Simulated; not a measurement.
# PdO2Ag2, r2SCAN: a self-consistent calculation at fixed positions

Program: an electronic-structure code (development build), plane waves with its own PAW datasets. The cell matches entry 1509691 of the Crystallography Open Database, at 1.004 times its volume per atom.

## Input

Lengths are in Å, energies in eV and positions fractional. Keys for the starting density, mixing and convergence are left out.

```yaml
crystal:
  lattice:
    - [-2.28102835, 1.50627069, 4.95625572]
    - [2.28102835, -1.50627069, 4.95625572]
    - [2.28102835, 1.50627069, -4.95625572]
  atoms:
    - { symbol: Pd, position: [0.0, 0.0, 0.0] }
    - { symbol: O, position: [0.3627, 0.8627, 0.5] }
    - { symbol: O, position: [0.6373, 0.1373, 0.5] }
    - { symbol: Ag, position: [0.35758, 0.35758, 0.0] }
    - { symbol: Ag, position: [0.64242, 0.64242, 0.0] }
kpoints:
  mp_grid: { grid: [6, 4, 7], shift: [0.0, 0.0, 0.5] }
magnetization:
  spin_polarized: false
scf:
  occupations: { method: cold, width: 0.057 }
  lower_state_search: "off"
hamiltonian:
  pseudopotentials: { kind: paw }
  xc: r2scan
basis:
  ecutwfc: 500
```

## Result

- Free energy: -23327.1856 eV per cell, -4665.4371 eV per atom (its zero depends on the PAW datasets)
- Energy extrapolated to zero smearing: -23327.1856 eV per cell
- Valence electrons: 68
- k-points at the start of the run: 86
- Spin: not polarised

Electrons near each atom are the smooth valence density's integral over a sphere (radii in Å: Pd 1.40, O 0.95, Ag 1.40). The spheres may overlap, only waves up to 11 Å⁻¹ are summed, and the values aren't ionic charges.

| Atom | Electrons |
|---|---|
| Pd 1 | 17.63 |
| O 2 | 5.64 |
| O 3 | 5.64 |
| Ag 4 | 17.97 |
| Ag 5 | 17.97 |

Long-wave Fourier components of the smooth valence density, as its integral over the cell times exp(-iG·r), in electrons:

| h k l | d, Å | Re | Im |
|---|---|---|---|
| 1 1 -1 | 4.956 | 6.44 | 0.00 |
| 0 1 0 | 4.144 | 1.75 | 0.00 |
| 1 0 -1 | 4.144 | 1.75 | 0.00 |
| 0 1 -1 | 2.882 | -9.71 | 0.00 |
| 1 0 0 | 2.882 | -9.71 | 0.00 |
| 2 1 -2 | 2.676 | 24.3 | 0.00 |
| 1 2 -1 | 2.676 | 24.3 | 0.00 |
| 0 0 1 | 2.514 | 24.0 | 0.00 |
| 1 -1 0 | 2.514 | 24.0 | 0.00 |
| 2 2 -2 | 2.478 | -17.0 | 0.00 |
| 1 -1 -1 | 2.281 | 35.7 | 0.00 |
| 0 2 -1 | 2.242 | 5.61 | 0.00 |
| 1 1 0 | 2.242 | 5.61 | 0.00 |
| 1 1 -2 | 2.242 | 5.61 | 0.00 |

This state isn't known to be the ground state.
